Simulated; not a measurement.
# CaCuC2O6, revPBE +U: a self-consistent calculation at fixed positions

Program: an electronic-structure code (development build), plane waves with its own PAW datasets. The cell is a known structure type with other elements put in, at an estimated volume. It was generated, and needn't be a real material.

## Input

Lengths are in Å, energies in eV and positions fractional. Keys for the starting density, mixing and convergence are left out.

```yaml
crystal:
  lattice:
    - [2.35995187, 4.08755283, 0.0]
    - [-2.35995187, 4.08755283, 0.0]
    - [-2.35995187, 1.36251464, 5.2377987]
  atoms:
    - { symbol: Ca, position: [0.0, 0.0, 0.0] }
    - { symbol: Cu, position: [0.5, 0.0, 0.5] }
    - { symbol: C, position: [0.2429, 0.5142, 0.7287] }
    - { symbol: C, position: [0.7571, 0.4858, 0.2713] }
    - { symbol: O, position: [0.4924, 0.2294, 0.7317] }
    - { symbol: O, position: [0.2782, 0.7607, 0.7317] }
    - { symbol: O, position: [0.9611, 0.5465, 0.7317] }
    - { symbol: O, position: [0.5076, 0.7706, 0.2683] }
    - { symbol: O, position: [0.7218, 0.2393, 0.2683] }
    - { symbol: O, position: [0.0389, 0.4535, 0.2683] }
kpoints:
  mp_grid: { grid: [5, 5, 4], shift: [0.0, 0.0, 0.5] }
magnetization:
  spin_polarized: false
scf:
  occupations: { method: methfessel_paxton, width: 0.0486 }
  lower_state_search: "off"
hamiltonian:
  pseudopotentials: { kind: paw }
  xc: revpbe
  hubbard:
    projectors: all-electron-ortho-atomic
    sites: [{ species: Cu, l: d, u_eff: 2.43 }]
basis:
  ecutwfc: 420
```

## Result

- Free energy: -12364.5763 eV per cell, -1236.4576 eV per atom (its zero depends on the PAW datasets)
- Energy extrapolated to zero smearing: -12364.5749 eV per cell
- Valence electrons: 73
- k-points at the start of the run: 50
- Spin: not polarised

Electrons near each atom are the smooth valence density's integral over a sphere (radii in Å: Ca 1.40, Cu 1.40, C 1.06, O 0.95). The spheres may overlap, only waves up to 11 Å⁻¹ are summed, and the values aren't ionic charges.

| Atom | Electrons |
|---|---|
| Ca 1 | 8.61 |
| Cu 2 | 18.87 |
| C 3 | 6.31 |
| C 4 | 6.31 |
| O 5 | 6.03 |
| O 6 | 6.03 |
| O 7 | 6.03 |
| O 8 | 6.03 |
| O 9 | 6.03 |
| O 10 | 6.03 |

Eigenvalues of the Hubbard occupation matrices (for one spin):

- Cu 2 3d: 0.86 0.87 0.99 0.99 1.00

Long-wave Fourier components of the smooth valence density, as its integral over the cell times exp(-iG·r), in electrons:

| h k l | d, Å | Re | Im |
|---|---|---|---|
| 0 0 1 | 5.238 | -13.9 | 0.00 |
| 0 1 1 | 3.956 | -11.0 | 0.00 |
| 1 0 0 | 3.956 | -11.0 | 0.00 |
| 1 1 0 | 3.956 | -11.0 | 0.00 |
| 0 1 0 | 3.626 | 9.76 | 0.00 |
| 1 0 -1 | 3.626 | 9.76 | 0.00 |
| 1 1 1 | 3.626 | 9.76 | 0.00 |
| 0 1 2 | 2.832 | 30.1 | 0.00 |
| 1 0 1 | 2.832 | 30.1 | 0.00 |
| 1 1 -1 | 2.832 | 30.1 | 0.00 |
| 0 0 2 | 2.619 | -8.64 | 0.00 |
| 0 1 -1 | 2.491 | -4.86 | 0.00 |
| 1 0 -2 | 2.491 | -4.86 | 0.00 |
| 1 1 2 | 2.491 | -4.86 | 0.00 |

This state isn't known to be the ground state.
